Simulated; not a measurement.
# H4Cl4O6Ni2, a composed functional +U: a self-consistent calculation at fixed positions

Program: an electronic-structure code (development build), plane waves with its own PAW datasets. The cell is a known structure type with other elements put in, at an estimated volume. It was generated, and needn't be a real material.

## Input

Lengths are in Å, energies in eV and positions fractional. Keys for the starting density, mixing and convergence are left out.

```yaml
crystal:
  lattice:
    - [9.16538272, 0.0, 0.0]
    - [0.0, 3.86276732, 0.0]
    - [0.0, 0.0, 6.86460355]
  atoms:
    - { symbol: H, position: [0.117324, 0.215257, 0.041424] }
    - { symbol: H, position: [0.382676, 0.784743, 0.541424] }
    - { symbol: H, position: [0.882676, 0.215257, 0.041424] }
    - { symbol: H, position: [0.617324, 0.784743, 0.541424] }
    - { symbol: Cl, position: [0.2487, 0.2325, 0.1954] }
    - { symbol: Cl, position: [0.2513, 0.7675, 0.6954] }
    - { symbol: Cl, position: [0.7513, 0.2325, 0.1954] }
    - { symbol: Cl, position: [0.7487, 0.7675, 0.6954] }
    - { symbol: O, position: [0.0, 0.748, 0.213] }
    - { symbol: O, position: [0.5, 0.252, 0.713] }
    - { symbol: O, position: [0.0, 0.274, 0.49] }
    - { symbol: O, position: [0.5, 0.726, 0.99] }
    - { symbol: O, position: [0.0, 0.256, 0.919] }
    - { symbol: O, position: [0.5, 0.744, 0.419] }
    - { symbol: Ni, position: [0.0, 0.3215, 0.25] }
    - { symbol: Ni, position: [0.5, 0.6785, 0.75] }
kpoints:
  mp_grid: { grid: [2, 5, 3], shift: [0.0, 0.0, 0.0] }
magnetization:
  spin_polarized: false
scf:
  occupations: { method: fermi_dirac }
  lower_state_search: "off"
hamiltonian:
  pseudopotentials: { kind: paw }
  xc: { exchange: { b88: 0.26, pbe: 0.74 }, correlation: pbe }
  hubbard:
    projectors: all-electron-ortho-atomic
    sites: [{ species: Ni, l: d, u_eff: 2.31 }]
basis:
  ecutwfc: 420
```

## Result

- Free energy: -19454.4039 eV per cell, -1215.9002 eV per atom (its zero depends on the PAW datasets)
- Energy extrapolated to zero smearing: -19454.0671 eV per cell
- Valence electrons: 104
- k-points at the start of the run: 12
- Spin: not polarised

Electrons near each atom are the smooth valence density's integral over a sphere (radii in Å: H 0.66, Cl 1.28, O 0.95, Ni 1.38). The spheres may overlap, only waves up to 11 Å⁻¹ are summed, and the values aren't ionic charges.

| Atom | Electrons |
|---|---|
| H 1 | 0.63 |
| H 2 | 0.63 |
| H 3 | 0.63 |
| H 4 | 0.63 |
| Cl 5 | 6.13 |
| Cl 6 | 6.13 |
| Cl 7 | 6.13 |
| Cl 8 | 6.13 |
| O 9 | 5.50 |
| O 10 | 5.50 |
| O 11 | 5.41 |
| O 12 | 5.41 |
| O 13 | 5.41 |
| O 14 | 5.41 |
| Ni 15 | 19.03 |
| Ni 16 | 19.03 |

Eigenvalues of the Hubbard occupation matrices (for one spin):

- Ni 15 3d: 0.62 0.69 0.92 0.95 0.96
- Ni 16 3d: 0.62 0.69 0.92 0.95 0.96

Long-wave Fourier components of the smooth valence density, as its integral over the cell times exp(-iG·r), in electrons:

| h k l | d, Å | Re | Im |
|---|---|---|---|
| 1 0 1 | 5.494 | 3.56 | -39.0 |
| 1 0 -1 | 5.494 | 3.56 | 39.0 |
| 2 0 0 | 4.583 | 42.2 | 0.00 |
| 0 1 0 | 3.863 | -12.3 | 0.00 |
| 1 1 0 | 3.560 | 0.00 | -37.2 |
| 1 -1 0 | 3.560 | 0.00 | 37.2 |
| 0 0 2 | 3.432 | -32.8 | -6.46 |
| 0 1 1 | 3.366 | -27.5 | -4.32 |
| 0 1 -1 | 3.366 | 27.5 | -4.32 |
| 1 1 1 | 3.160 | 1.39 | 11.8 |
| 1 1 -1 | 3.160 | 1.39 | -11.8 |
| 1 -1 1 | 3.160 | 1.39 | 11.8 |
| 1 -1 -1 | 3.160 | 1.39 | -11.8 |
| 2 1 0 | 2.954 | -14.7 | 0.00 |

This state isn't known to be the ground state.
